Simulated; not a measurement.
# Zn2Pb2Li2, a composed functional: a self-consistent calculation at fixed positions

Program: an electronic-structure code (development build), plane waves with its own PAW datasets. The cell is a known structure type with other elements put in, at an estimated volume. It was generated, and needn't be a real material.

## Input

Lengths are in Å, energies in eV and positions fractional. Keys for the starting density, mixing and convergence are left out.

```yaml
crystal:
  lattice:
    - [4.279528, 0.0, 0.0]
    - [-2.139764, 3.706182, 0.0]
    - [0.0, 0.0, 8.666022]
  atoms:
    - { symbol: Zn, position: [0.3333, 0.6667, 0.75] }
    - { symbol: Zn, position: [0.6666, 0.3333, 0.25] }
    - { symbol: Pb, position: [0.3333, 0.6667, 0.25] }
    - { symbol: Pb, position: [0.6666, 0.3333, 0.75] }
    - { symbol: Li, position: [0.0, 0.0, 0.0] }
    - { symbol: Li, position: [0.0, 0.0, 0.5] }
kpoints:
  mp_grid: { grid: [5, 5, 2], shift: [0.0, 0.0, 0.5] }
magnetization:
  spin_polarized: false
scf:
  occupations: { method: fermi_dirac }
  lower_state_search: "off"
hamiltonian:
  pseudopotentials: { kind: paw }
  xc: { exchange: { rpw86: 0.39, slater: 0.61 }, correlation: pbe }
basis:
  ecutwfc: 420
```

## Result

- Free energy: -30323.3393 eV per cell, -5053.8899 eV per atom (its zero depends on the PAW datasets)
- Energy extrapolated to zero smearing: -30323.2826 eV per cell
- Valence electrons: 58
- k-points at the start of the run: 9
- Spin: not polarised

Electrons near each atom are the smooth valence density's integral over a sphere (radii in Å: Zn 1.40, Pb 1.40, Li 1.40). The spheres may overlap, only waves up to 11 Å⁻¹ are summed, and the values aren't ionic charges.

| Atom | Electrons |
|---|---|
| Zn 1 | 11.53 |
| Zn 2 | 11.53 |
| Pb 3 | 12.30 |
| Pb 4 | 12.30 |
| Li 5 | 2.40 |
| Li 6 | 2.40 |

Long-wave Fourier components of the smooth valence density, as its integral over the cell times exp(-iG·r), in electrons:

| h k l | d, Å | Re | Im |
|---|---|---|---|
| 0 0 2 | 4.333 | -35.7 | 0.00 |
| 0 1 0 | 3.706 | -14.4 | 0.00 |
| 1 0 0 | 3.706 | -14.4 | -0.01 |
| 1 -1 0 | 3.706 | -14.4 | -0.01 |
| 0 1 1 | 3.408 | -0.94 | 0.00 |
| 0 1 -1 | 3.408 | 0.94 | 0.00 |
| 1 0 1 | 3.408 | 0.94 | 0.00 |
| 1 0 -1 | 3.408 | -0.94 | 0.00 |
| 1 -1 1 | 3.408 | -0.94 | 0.00 |
| 1 -1 -1 | 3.408 | 0.94 | 0.00 |
| 0 1 2 | 2.817 | 18.5 | 0.00 |
| 0 1 -2 | 2.817 | 18.5 | 0.00 |
| 1 0 2 | 2.817 | 18.5 | 0.00 |
| 1 0 -2 | 2.817 | 18.5 | 0.00 |

This state isn't known to be the ground state.
